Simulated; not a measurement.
# Cr2Pb4, a composed functional: a self-consistent calculation at fixed positions

Program: an electronic-structure code (development build), plane waves with its own PAW datasets. The cell is strained, with displaced atoms. It was generated, and needn't be a real material.

## Input

Lengths are in Å, energies in eV and positions fractional. Keys for the starting density, mixing and convergence are left out.

```yaml
crystal:
  lattice:
    - [-0.129409, 5.576777, 0.092776]
    - [7.06712, -2.947985, -0.071807]
    - [3.055406, -0.174861, -6.266866]
  atoms:
    - { symbol: Cr, position: [0.889393, 0.717551, 0.648148] }
    - { symbol: Cr, position: [0.188576, 0.351265, 0.377265] }
    - { symbol: Pb, position: [0.159296, 0.256787, 0.904839] }
    - { symbol: Pb, position: [0.82748, 0.705361, 0.105079] }
    - { symbol: Pb, position: [0.541302, 0.056024, 0.754969] }
    - { symbol: Pb, position: [0.422005, 0.965516, 0.2285] }
kpoints:
  mp_grid: { grid: [4, 3, 3], shift: [0.5, 0.5, 0.0] }
magnetization:
  spin_polarized: false
scf:
  occupations: { method: methfessel_paxton, width: 0.0472 }
  lower_state_search: "off"
hamiltonian:
  pseudopotentials: { kind: paw }
  xc:
    exchange: { pbe: { weight: 1.0, kappa: 0.572, mu: 0.2571 } }
    correlation: pbe
basis:
  ecutwfc: 420
```

## Result

- Free energy: -54574.0877 eV per cell, -9095.6813 eV per atom (its zero depends on the PAW datasets)
- Energy extrapolated to zero smearing: -54574.0879 eV per cell
- Valence electrons: 84
- k-points at the start of the run: 18
- Spin: not polarised

Electrons near each atom are the smooth valence density's integral over a sphere (radii in Å: Cr 1.40, Pb 1.40). The spheres may overlap, only waves up to 11 Å⁻¹ are summed, and the values aren't ionic charges.

| Atom | Electrons |
|---|---|
| Cr 1 | 12.57 |
| Cr 2 | 12.56 |
| Pb 3 | 11.89 |
| Pb 4 | 11.89 |
| Pb 5 | 11.88 |
| Pb 6 | 11.90 |

Long-wave Fourier components of the smooth valence density, as its integral over the cell times exp(-iG·r), in electrons:

| h k l | d, Å | Re | Im |
|---|---|---|---|
| 0 1 0 | 6.281 | 8.90 | 0.22 |
| 0 0 1 | 6.253 | 4.59 | 0.82 |
| 0 1 1 | 5.925 | 8.84 | 3.83 |
| 1 -1 0 | 5.143 | 7.25 | -5.64 |
| 1 0 0 | 5.043 | 4.42 | -5.28 |
| 1 -1 -1 | 4.461 | -1.72 | -2.07 |
| 1 0 1 | 4.241 | -11.4 | 5.90 |
| 0 1 -1 | 3.692 | 3.56 | -4.15 |
| 1 0 -1 | 3.671 | 7.78 | -0.55 |
| 1 -1 1 | 3.615 | 8.05 | -1.93 |
| 1 -2 -1 | 3.604 | 2.96 | 2.83 |
| 0 2 1 | 3.490 | 12.0 | -14.3 |
| 0 1 2 | 3.476 | 17.7 | -6.89 |
| 1 1 1 | 3.422 | -12.1 | -7.36 |

This state isn't known to be the ground state.
